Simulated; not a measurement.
# Nd2Co2SiC, r2SCAN: a self-consistent calculation at fixed positions

Program: an electronic-structure code (development build), plane waves with its own PAW datasets. The cell is disordered. It was generated, and needn't be a real material.

## Input

Lengths are in Å, energies in eV and positions fractional. Keys for the starting density, mixing and convergence are left out.

```yaml
crystal:
  lattice:
    - [4.27567, 0.475318, 0.79203]
    - [0.103216, 5.419131, 0.492208]
    - [0.100308, 1.010929, 5.438762]
  atoms:
    - { symbol: Nd, position: [0.010143, 0.472176, 0.924546] }
    - { symbol: Nd, position: [0.480158, 0.97111, 0.767681] }
    - { symbol: Co, position: [0.425577, 0.367903, 0.297654] }
    - { symbol: Co, position: [0.235478, 0.783219, 0.406038] }
    - { symbol: Si, position: [0.888277, 0.944979, 0.11076] }
    - { symbol: C, position: [0.024531, 0.146204, 0.501648] }
kpoints:
  mp_grid: { grid: [4, 4, 4], shift: [0.5, 0.0, 0.5] }
magnetization:
  spin_polarized: false
scf:
  occupations: { method: fermi_dirac }
  lower_state_search: standard
hamiltonian:
  pseudopotentials: { kind: paw }
  xc: r2scan
basis:
  ecutwfc: 500
```

## Result

- Free energy: -25834.5506 eV per cell, -4305.7584 eV per atom (its zero depends on the PAW datasets)
- Energy extrapolated to zero smearing: -25834.1790 eV per cell
- Valence electrons: 70
- k-points at the start of the run: 32
- Spin: not polarised

Electrons near each atom are the smooth valence density's integral over a sphere (radii in Å: Nd 1.40, Co 1.39, Si 1.40, C 1.06). The spheres may overlap, only waves up to 11 Å⁻¹ are summed, and the values aren't ionic charges.

| Atom | Electrons |
|---|---|
| Nd 1 | 11.56 |
| Nd 2 | 11.61 |
| Co 3 | 16.37 |
| Co 4 | 16.51 |
| Si 5 | 3.27 |
| C 6 | 3.34 |

Long-wave Fourier components of the smooth valence density, as its integral over the cell times exp(-iG·r), in electrons:

| h k l | d, Å | Re | Im |
|---|---|---|---|
| 0 0 1 | 5.233 | -8.03 | -9.58 |
| 0 1 0 | 5.217 | -2.57 | 1.97 |
| 0 1 1 | 4.263 | -9.66 | 4.51 |
| 1 0 0 | 4.254 | -6.79 | -21.8 |
| 1 0 1 | 3.649 | -4.56 | 19.9 |
| 1 1 0 | 3.453 | 4.24 | 7.21 |
| 1 1 1 | 3.420 | -5.32 | -22.0 |
| 0 1 -1 | 3.306 | -3.22 | -16.6 |
| 1 -1 0 | 3.160 | -11.1 | -4.27 |
| 1 0 -1 | 3.037 | 16.9 | 6.39 |
| 1 -1 -1 | 2.721 | 6.60 | 17.2 |
| 1 -1 1 | 2.690 | -6.97 | -8.53 |
| 0 0 2 | 2.616 | -4.97 | 22.0 |
| 0 1 2 | 2.614 | -4.59 | 2.52 |

This state isn't known to be the ground state.
